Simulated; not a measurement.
# Co2F4, PBE: a self-consistent calculation at fixed positions

Program: an electronic-structure code (development build), plane waves with its own PAW datasets. The cell is strained, with displaced atoms. It was generated, and needn't be a real material.

## Input

Lengths are in Å, energies in eV and positions fractional. Keys for the starting density, mixing and convergence are left out.

```yaml
crystal:
  lattice:
    - [4.788856, 0.017877, -0.011725]
    - [0.017877, 4.768989, -0.020018]
    - [-0.007935, -0.013547, 3.207619]
  atoms:
    - { symbol: Co, position: [0.001103, 0.01001, 0.988351] }
    - { symbol: Co, position: [0.526487, 0.51661, 0.493787] }
    - { symbol: F, position: [0.304576, 0.315874, 0.034419] }
    - { symbol: F, position: [0.193243, 0.817532, 0.503218] }
    - { symbol: F, position: [0.69564, 0.711745, 0.964523] }
    - { symbol: F, position: [0.804986, 0.201958, 0.483274] }
kpoints:
  mp_grid: { grid: [4, 4, 6], shift: [0.0, 0.5, 0.5] }
magnetization:
  spin_polarized: false
scf:
  occupations: { method: gaussian, width: 0.0266 }
  lower_state_search: "off"
hamiltonian:
  pseudopotentials: { kind: paw }
  xc: pbe
basis:
  ecutwfc: 420
```

## Result

- Free energy: -13482.6397 eV per cell, -2247.1066 eV per atom (its zero depends on the PAW datasets)
- Energy extrapolated to zero smearing: -13482.6371 eV per cell
- Valence electrons: 62
- k-points at the start of the run: 48
- Spin: not polarised

Electrons near each atom are the smooth valence density's integral over a sphere (radii in Å: Co 1.39, F 0.96). The spheres may overlap, only waves up to 11 Å⁻¹ are summed, and the values aren't ionic charges.

| Atom | Electrons |
|---|---|
| Co 1 | 16.46 |
| Co 2 | 16.47 |
| F 3 | 6.66 |
| F 4 | 6.67 |
| F 5 | 6.69 |
| F 6 | 6.69 |

Long-wave Fourier components of the smooth valence density, as the integral over the cell of the density times exp(-iG·r), in electrons:

| h k l | d, Å | Re | Im |
|---|---|---|---|
| 1 0 0 | 4.789 | 0.30 | 2.31 |
| 0 1 0 | 4.769 | 0.48 | 0.67 |
| 1 1 0 | 3.392 | 28.2 | -4.26 |
| 1 -1 0 | 3.366 | 28.9 | 0.31 |
| 0 0 1 | 3.208 | -0.26 | 0.00 |
| 0 1 -1 | 2.672 | 19.2 | -2.88 |
| 1 0 -1 | 2.671 | 17.9 | -3.20 |
| 1 0 1 | 2.659 | 15.1 | -0.88 |
| 0 1 1 | 2.651 | 14.0 | -0.13 |
| 2 0 0 | 2.394 | 7.03 | -3.84 |
| 0 2 0 | 2.384 | 7.45 | -1.53 |
| 1 1 -1 | 2.341 | -17.0 | 3.42 |
| 1 -1 1 | 2.325 | 16.0 | 3.24 |
| 1 1 1 | 2.320 | -14.5 | 3.14 |

This state isn't known to be the ground state. Spin polarisation was switched off, and a magnetic state may lie much lower.
